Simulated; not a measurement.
# Te4Se2La2, PBE: a self-consistent calculation at fixed positions

Program: an electronic-structure code (development build), plane waves with its own PAW datasets. The cell is strained, with displaced atoms. It was generated, and needn't be a real material.

## Input

Lengths are in Å, energies in eV and positions fractional. Keys for the starting density, mixing and convergence are left out.

```yaml
crystal:
  lattice:
    - [4.358263, 0.030326, -0.014848]
    - [2.089465, -12.744483, 0.012382]
    - [0.01489, 0.006717, -4.386993]
  atoms:
    - { symbol: Te, position: [0.912302, 0.114837, 0.697136] }
    - { symbol: Te, position: [0.083914, 0.846497, 0.245287] }
    - { symbol: Te, position: [0.592087, 0.828592, 0.749387] }
    - { symbol: Te, position: [0.414636, 0.154857, 0.249583] }
    - { symbol: Se, position: [0.360504, 0.42401, 0.785487] }
    - { symbol: Se, position: [0.711941, 0.574393, 0.248847] }
    - { symbol: La, position: [0.139338, 0.665114, 0.770747] }
    - { symbol: La, position: [0.775936, 0.349411, 0.328834] }
kpoints:
  mp_grid: { grid: [4, 2, 4], shift: [0.5, 0.5, 0.5] }
magnetization:
  spin_polarized: false
scf:
  occupations: { method: fermi_dirac }
  lower_state_search: "off"
hamiltonian:
  pseudopotentials: { kind: paw }
  xc: pbe
basis:
  ecutwfc: 420
```

## Result

- Free energy: -51366.4354 eV per cell, -6420.8044 eV per atom (its zero depends on the PAW datasets)
- Energy extrapolated to zero smearing: -51366.4032 eV per cell
- Valence electrons: 118
- k-points at the start of the run: 16
- Spin: not polarised

Electrons near each atom are the smooth valence density's integral over a sphere (radii in Å: Te 1.40, Se 1.40, La 1.40). The spheres may overlap, only waves up to 11 Å⁻¹ are summed, and the values aren't ionic charges.

| Atom | Electrons |
|---|---|
| Te 1 | 14.00 |
| Te 2 | 14.08 |
| Te 3 | 14.14 |
| Te 4 | 14.06 |
| Se 5 | 15.07 |
| Se 6 | 15.02 |
| La 7 | 8.25 |
| La 8 | 8.21 |

Long-wave Fourier components of the smooth valence density, as the integral over the cell of the density times exp(-iG·r), in electrons:

| h k l | d, Å | Re | Im |
|---|---|---|---|
| 0 1 0 | 12.759 | -2.69 | 3.69 |
| 0 2 0 | 6.379 | -5.47 | -1.37 |
| 0 0 1 | 4.387 | -2.83 | -0.21 |
| 1 0 0 | 4.306 | -6.24 | 4.74 |
| 1 1 0 | 4.286 | 7.75 | 3.95 |
| 0 3 0 | 4.253 | -33.2 | -12.4 |
| 0 1 -1 | 4.152 | -2.93 | 3.56 |
| 0 1 1 | 4.145 | -5.04 | 5.57 |
| 1 -1 0 | 3.901 | 13.6 | -8.79 |
| 1 2 0 | 3.857 | 7.36 | -2.31 |
| 0 2 -1 | 3.620 | 11.0 | 1.27 |
| 0 2 1 | 3.610 | -7.95 | 4.47 |
| 1 -2 0 | 3.337 | -11.3 | 8.36 |
| 1 3 0 | 3.291 | -4.83 | 3.81 |

This state isn't known to be the ground state.
